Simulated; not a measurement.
# GaI2, r2SCAN: a self-consistent calculation at fixed positions

Program: an electronic-structure code (development build), plane waves with its own PAW datasets. The cell is a known structure type with other elements put in, at an estimated volume. It was generated, and needn't be a real material.

## Input

Lengths are in Å, energies in eV and positions fractional. Keys for the starting density, mixing and convergence are left out.

```yaml
crystal:
  lattice:
    - [2.067875, 3.581659, 0.0]
    - [-2.067875, 3.581659, 0.0]
    - [0.0, 0.0, 6.699313]
  atoms:
    - { symbol: Ga, position: [0.0, 0.0, 0.0] }
    - { symbol: I, position: [0.3333, 0.3334, 0.25] }
    - { symbol: I, position: [0.3334, 0.3333, 0.75] }
kpoints:
  mp_grid: { grid: [5, 5, 3], shift: [0.0, 0.0, 0.5] }
magnetization:
  spin_polarized: false
scf:
  occupations: { method: fermi_dirac, width: 0.0445 }
  lower_state_search: "off"
hamiltonian:
  pseudopotentials: { kind: paw }
  xc: r2scan
basis:
  ecutwfc: 500
```

## Result

- Free energy: -18846.2460 eV per cell, -6282.0820 eV per atom (its zero depends on the PAW datasets)
- Energy extrapolated to zero smearing: -18846.2388 eV per cell
- Valence electrons: 47
- k-points at the start of the run: 24
- Spin: not polarised

Electrons near each atom are the smooth valence density's integral over a sphere (radii in Å: Ga 1.40, I 1.40). The spheres may overlap, only waves up to 11 Å⁻¹ are summed, and the values aren't ionic charges.

| Atom | Electrons |
|---|---|
| Ga 1 | 11.76 |
| I 2 | 15.11 |
| I 3 | 15.11 |

Long-wave Fourier components of the smooth valence density, as its integral over the cell times exp(-iG·r), in electrons:

| h k l | d, Å | Re | Im |
|---|---|---|---|
| 0 0 1 | 6.699 | 11.8 | 0.00 |
| 0 1 0 | 3.582 | -1.75 | -20.1 |
| 1 0 0 | 3.582 | -1.75 | -20.1 |
| 1 1 0 | 3.582 | -1.74 | 20.1 |
| 0 0 2 | 3.350 | -12.6 | 0.00 |
| 0 1 1 | 3.159 | 9.27 | -0.05 |
| 0 1 -1 | 3.159 | 9.26 | -0.06 |
| 1 0 1 | 3.159 | 9.26 | -0.06 |
| 1 0 -1 | 3.159 | 9.27 | -0.05 |
| 1 1 1 | 3.159 | 9.27 | 0.05 |
| 1 1 -1 | 3.159 | 9.27 | 0.05 |
| 0 1 2 | 2.446 | 16.3 | 14.3 |
| 0 1 -2 | 2.446 | 16.3 | 14.3 |
| 1 0 2 | 2.446 | 16.3 | 14.3 |

This state isn't known to be the ground state.
